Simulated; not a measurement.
# CsTa3O10Y2, r2SCAN: a self-consistent calculation at fixed positions

Program: an electronic-structure code (development build), plane waves with its own PAW datasets. The cell is disordered. It was generated, and needn't be a real material.

## Input

Lengths are in Å, energies in eV and positions fractional. Keys for the starting density, mixing and convergence are left out.

```yaml
crystal:
  lattice:
    - [6.075031, -0.188209, -1.413218]
    - [0.268899, 5.270612, -1.032876]
    - [0.456562, 0.756598, 6.948307]
  atoms:
    - { symbol: Cs, position: [0.385895, 0.219101, 0.766899] }
    - { symbol: Ta, position: [0.164083, 0.696981, 0.503177] }
    - { symbol: Ta, position: [0.12425, 0.169275, 0.317379] }
    - { symbol: Ta, position: [0.761672, 0.362097, 0.510874] }
    - { symbol: O, position: [0.559811, 0.842277, 0.978801] }
    - { symbol: O, position: [0.865689, 0.779732, 0.805328] }
    - { symbol: O, position: [0.071419, 0.248583, 0.996436] }
    - { symbol: O, position: [0.020877, 0.53117, 0.744309] }
    - { symbol: O, position: [0.783539, 0.992629, 0.969369] }
    - { symbol: O, position: [0.822778, 0.846363, 0.572086] }
    - { symbol: O, position: [0.361126, 0.338662, 0.150992] }
    - { symbol: O, position: [0.600914, 0.16425, 0.209081] }
    - { symbol: "Y", position: [0.208067, 0.739358, 0.034651] }
    - { symbol: "Y", position: [0.779835, 0.505723, 0.106494] }
    - { symbol: O, position: [0.443791, 0.531639, 0.345016] }
    - { symbol: O, position: [0.453449, 0.713099, 0.757024] }
kpoints:
  mp_grid: { grid: [3, 4, 3], shift: [0.5, 0.5, 0.0] }
magnetization:
  spin_polarized: false
scf:
  occupations: { method: fermi_dirac }
  lower_state_search: "off"
hamiltonian:
  pseudopotentials: { kind: paw }
  xc: r2scan
basis:
  ecutwfc: 500
```

## Result

- Free energy: -48901.4441 eV per cell, -3056.3403 eV per atom (its zero depends on the PAW datasets)
- Energy extrapolated to zero smearing: -48901.2878 eV per cell
- Valence electrons: 130
- k-points at the start of the run: 18
- Spin: not polarised

Electrons near each atom are the smooth valence density's integral over a sphere (radii in Å: Cs 1.40, Ta 1.40, O 0.95, Y 1.40). The spheres may overlap, only waves up to 11 Å⁻¹ are summed, and the values aren't ionic charges.

| Atom | Electrons |
|---|---|
| Cs 1 | 6.83 |
| Ta 2 | 10.94 |
| Ta 3 | 11.05 |
| Ta 4 | 10.83 |
| O 5 | 5.57 |
| O 6 | 5.54 |
| O 7 | 5.57 |
| O 8 | 5.68 |
| O 9 | 5.47 |
| O 10 | 5.46 |
| O 11 | 5.57 |
| O 12 | 5.50 |
| Y 13 | 8.82 |
| Y 14 | 8.87 |
| O 15 | 5.59 |
| O 16 | 5.57 |

Long-wave Fourier components of the smooth valence density, as its integral over the cell times exp(-iG·r), in electrons:

| h k l | d, Å | Re | Im |
|---|---|---|---|
| 0 0 1 | 6.891 | 5.25 | -3.61 |
| 1 0 0 | 6.147 | 7.07 | -1.35 |
| 0 1 0 | 5.353 | -11.9 | 2.77 |
| 1 0 -1 | 5.003 | -0.34 | -2.26 |
| 0 1 -1 | 4.383 | 28.9 | -0.99 |
| 1 0 1 | 4.261 | -12.1 | 4.64 |
| 1 1 0 | 4.141 | 1.15 | 4.11 |
| 0 1 1 | 4.087 | -11.7 | 3.08 |
| 1 -1 0 | 3.940 | -1.61 | 1.27 |
| 1 1 -1 | 3.838 | -5.75 | 9.67 |
| 1 -1 -1 | 3.496 | 6.20 | 13.8 |
| 0 0 2 | 3.445 | 9.02 | -2.60 |
| 1 -1 1 | 3.350 | 0.04 | 3.68 |
| 1 1 1 | 3.318 | -17.8 | -11.8 |

This state isn't known to be the ground state.
